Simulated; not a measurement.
# In3Rh3Sm3, PBE: a self-consistent calculation at fixed positions

Program: an electronic-structure code (development build), plane waves with its own PAW datasets. The cell matches entry 1534768 of the Crystallography Open Database, at 1.027 times its volume per atom.

## Input

Lengths are in Å, energies in eV and positions fractional. Keys for the starting density, mixing and convergence are left out.

```yaml
crystal:
  lattice:
    - [7.57659782, 0.0, 0.0]
    - [-3.78829891, 6.56152158, 0.0]
    - [0.0, 0.0, 4.01082546]
  atoms:
    - { symbol: In, position: [0.74758, 0.0, 0.0] }
    - { symbol: In, position: [0.25242, 0.25242, 0.0] }
    - { symbol: In, position: [0.0, 0.74758, 0.0] }
    - { symbol: Rh, position: [0.0, 0.0, 0.5], spin: 1.0 }
    - { symbol: Rh, position: [0.3333, 0.6667, 0.0], spin: 1.0 }
    - { symbol: Rh, position: [0.6667, 0.3333, 0.0], spin: 1.0 }
    - { symbol: Sm, position: [0.40915, 0.0, 0.5], spin: 5.0 }
    - { symbol: Sm, position: [0.59085, 0.59085, 0.5], spin: 5.0 }
    - { symbol: Sm, position: [0.0, 0.40915, 0.5], spin: 5.0 }
kpoints:
  mp_grid: { grid: [3, 3, 5], shift: [0.0, 0.0, 0.5] }
magnetization:
  spin_polarized: true
scf:
  occupations: { method: gaussian, width: 0.1845 }
hamiltonian:
  pseudopotentials: { kind: paw }
  xc: pbe
basis:
  ecutwfc: 420
```

## Result

- Free energy: -60741.3136 eV per cell, -6749.0348 eV per atom (its zero depends on the PAW datasets)
- Energy extrapolated to zero smearing: -60741.0998 eV per cell
- Valence electrons: 138
- k-points at the start of the run: 23 (the crystal's symmetry wasn't imposed)
- Spin: collinear
- Total spin moment of the cell: about 17.1 μB

Electrons near each atom are the smooth valence density's integral over a sphere (radii in Å: In 1.40, Rh 1.40, Sm 1.40). The spheres may overlap, only waves up to 11 Å⁻¹ are summed, and the values aren't ionic charges. The spin moments are the program's own, from other spheres that don't overlap.

| Atom | Electrons | Spin moment, μB |
|---|---|---|
| In 1 | 11.59 | 0.01 |
| In 2 | 11.59 | 0.01 |
| In 3 | 11.59 | 0.01 |
| Rh 4 | 16.32 | -0.03 |
| Rh 5 | 16.24 | -0.17 |
| Rh 6 | 16.24 | -0.18 |
| Sm 7 | 13.78 | 5.52 |
| Sm 8 | 13.78 | 5.53 |
| Sm 9 | 13.78 | 5.53 |

Long-wave Fourier components of the smooth valence density, as its integral over the cell times exp(-iG·r), in electrons:

| h k l | d, Å | Re | Im |
|---|---|---|---|
| 1 0 0 | 6.561 | 1.66 | 0.00 |
| 1 -1 0 | 6.561 | 1.65 | 0.00 |
| 0 1 0 | 6.561 | 1.66 | 0.00 |
| 0 0 1 | 4.011 | 8.14 | 0.00 |
| 2 -1 0 | 3.788 | 15.3 | 2.71 |
| 1 1 0 | 3.788 | 15.3 | -2.71 |
| 1 -2 0 | 3.788 | 15.3 | -2.71 |
| 1 0 1 | 3.422 | -8.99 | 0.00 |
| 1 0 -1 | 3.422 | -8.99 | 0.00 |
| 1 -1 1 | 3.422 | -9.00 | 0.00 |
| 1 -1 -1 | 3.422 | -9.00 | 0.00 |
| 0 1 1 | 3.422 | -8.99 | 0.00 |
| 0 1 -1 | 3.422 | -8.99 | 0.00 |
| 2 0 0 | 3.281 | 9.18 | 0.00 |

This state isn't known to be the ground state. An open f shell has many self-consistent states, and a run often ends in a higher one.
